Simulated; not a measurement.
# O3TiLa, r2SCAN: a self-consistent calculation at fixed positions

Program: an electronic-structure code (development build), plane waves with its own PAW datasets. The cell is strained, with displaced atoms. It was generated, and needn't be a real material.

## Input

Lengths are in Å, energies in eV and positions fractional. Keys for the starting density, mixing and convergence are left out.

```yaml
crystal:
  lattice:
    - [3.996978, 0.010335, -0.048457]
    - [0.010335, 3.832741, 0.050325]
    - [-0.048457, 0.050325, 3.944564]
  atoms:
    - { symbol: O, position: [0.525657, 0.508257, 0.976184] }
    - { symbol: O, position: [0.991164, 0.49317, 0.514226] }
    - { symbol: O, position: [0.488006, 0.000264, 0.495079] }
    - { symbol: Ti, position: [0.501119, 0.521143, 0.496381] }
    - { symbol: La, position: [0.0142, 0.011922, 0.001564] }
kpoints:
  mp_grid: { grid: [5, 5, 5], shift: [0.5, 0.0, 0.5] }
magnetization:
  spin_polarized: true
scf:
  occupations: { method: fermi_dirac }
hamiltonian:
  pseudopotentials: { kind: paw }
  xc: r2scan
basis:
  ecutwfc: 500
```

## Result

- Free energy: -10484.1702 eV per cell, -2096.8340 eV per atom (its zero depends on the PAW datasets)
- Energy extrapolated to zero smearing: -10484.1337 eV per cell
- Valence electrons: 41
- k-points at the start of the run: 63
- Spin: collinear, with every site's spin moment under 0.01 μB

Electrons near each atom are the smooth valence density's integral over a sphere (radii in Å: O 0.95, Ti 1.40, La 1.40). The spheres may overlap, only waves up to 11 Å⁻¹ are summed, and the values aren't ionic charges.

| Atom | Electrons |
|---|---|
| O 1 | 5.78 |
| O 2 | 5.77 |
| O 3 | 5.82 |
| Ti 4 | 12.24 |
| La 5 | 8.13 |

Long-wave Fourier components of the smooth valence density, as its integral over the cell times exp(-iG·r), in electrons:

| h k l | d, Å | Re | Im |
|---|---|---|---|
| 1 0 0 | 3.996 | -7.98 | 0.26 |
| 0 0 1 | 3.943 | -8.06 | 0.82 |
| 0 1 0 | 3.832 | -7.97 | 0.75 |
| 1 0 -1 | 2.842 | 6.45 | 0.41 |
| 0 1 1 | 2.784 | 5.97 | -1.81 |
| 1 1 0 | 2.774 | 5.79 | -3.19 |
| 1 0 1 | 2.773 | 5.93 | 0.41 |
| 1 -1 0 | 2.758 | 5.85 | -0.05 |
| 0 1 -1 | 2.713 | 5.72 | 0.30 |
| 1 -1 -1 | 2.299 | 7.39 | -1.00 |
| 1 1 1 | 2.271 | 7.34 | 0.47 |
| 1 1 -1 | 2.267 | 7.08 | 0.13 |
| 1 -1 1 | 2.223 | 7.13 | -0.61 |
| 2 0 0 | 1.998 | 15.1 | -0.48 |

This state isn't known to be the ground state.
